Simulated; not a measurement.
# Ta5Bi4, r2SCAN: a self-consistent calculation at fixed positions

Program: an electronic-structure code (development build), plane waves with its own PAW datasets. The cell is a known structure type with other elements put in, then strained and with its atoms displaced. It was generated, and needn't be a real material.

## Input

Lengths are in Å, energies in eV and positions fractional. Keys for the starting density, mixing and convergence are left out.

```yaml
crystal:
  lattice:
    - [0.016022, 0.088021, 3.740913]
    - [5.284585, -5.078005, 1.766439]
    - [5.363399, 5.172841, -1.720145]
  atoms:
    - { symbol: Ta, position: [0.997165, 0.992108, 0.003714] }
    - { symbol: Ta, position: [0.305327, 0.068343, 0.688601] }
    - { symbol: Ta, position: [0.370149, 0.32552, 0.059895] }
    - { symbol: Ta, position: [0.682273, 0.928867, 0.312795] }
    - { symbol: Ta, position: [0.65374, 0.682363, 0.933415] }
    - { symbol: Bi, position: [0.039595, 0.242843, 0.33351] }
    - { symbol: Bi, position: [0.297361, 0.659988, 0.249945] }
    - { symbol: Bi, position: [0.935496, 0.766259, 0.64167] }
    - { symbol: Bi, position: [0.704136, 0.348014, 0.754875] }
kpoints:
  mp_grid: { grid: [5, 3, 3], shift: [0.5, 0.0, 0.0] }
magnetization:
  spin_polarized: false
scf:
  occupations: { method: fermi_dirac, width: 0.021 }
  lower_state_search: "off"
hamiltonian:
  pseudopotentials: { kind: paw }
  xc: r2scan
basis:
  ecutwfc: 500
```

## Result

- Free energy: -99363.6196 eV per cell, -11040.4022 eV per atom (its zero depends on the PAW datasets)
- Energy extrapolated to zero smearing: -99363.6170 eV per cell
- Valence electrons: 125
- k-points at the start of the run: 23
- Spin: not polarised

Electrons near each atom are the smooth valence density's integral over a sphere (radii in Å: Ta 1.40, Bi 1.40). The spheres may overlap, only waves up to 11 Å⁻¹ are summed, and the values aren't ionic charges.

| Atom | Electrons |
|---|---|
| Ta 1 | 11.10 |
| Ta 2 | 11.10 |
| Ta 3 | 11.09 |
| Ta 4 | 11.20 |
| Ta 5 | 11.08 |
| Bi 6 | 13.10 |
| Bi 7 | 13.14 |
| Bi 8 | 13.13 |
| Bi 9 | 13.12 |

Long-wave Fourier components of the smooth valence density, as its integral over the cell times exp(-iG·r), in electrons:

| h k l | d, Å | Re | Im |
|---|---|---|---|
| 0 0 1 | 7.480 | 9.36 | -0.97 |
| 0 1 0 | 7.348 | 9.44 | 1.31 |
| 0 1 1 | 5.323 | -5.05 | -1.47 |
| 0 1 -1 | 5.164 | -7.31 | -1.16 |
| 0 0 2 | 3.740 | -18.2 | -0.27 |
| 0 2 0 | 3.674 | -17.8 | 2.98 |
| 1 0 0 | 3.570 | 4.28 | 2.10 |
| 1 1 0 | 3.535 | 2.68 | -0.09 |
| 1 0 -1 | 3.518 | 4.90 | 0.41 |
| 1 1 -1 | 3.462 | 2.97 | 1.39 |
| 0 1 2 | 3.375 | 5.71 | 1.26 |
| 0 2 1 | 3.338 | 1.79 | 2.00 |
| 0 1 -2 | 3.293 | 0.07 | 3.36 |
| 0 2 -1 | 3.259 | 8.47 | -0.68 |

This state isn't known to be the ground state.
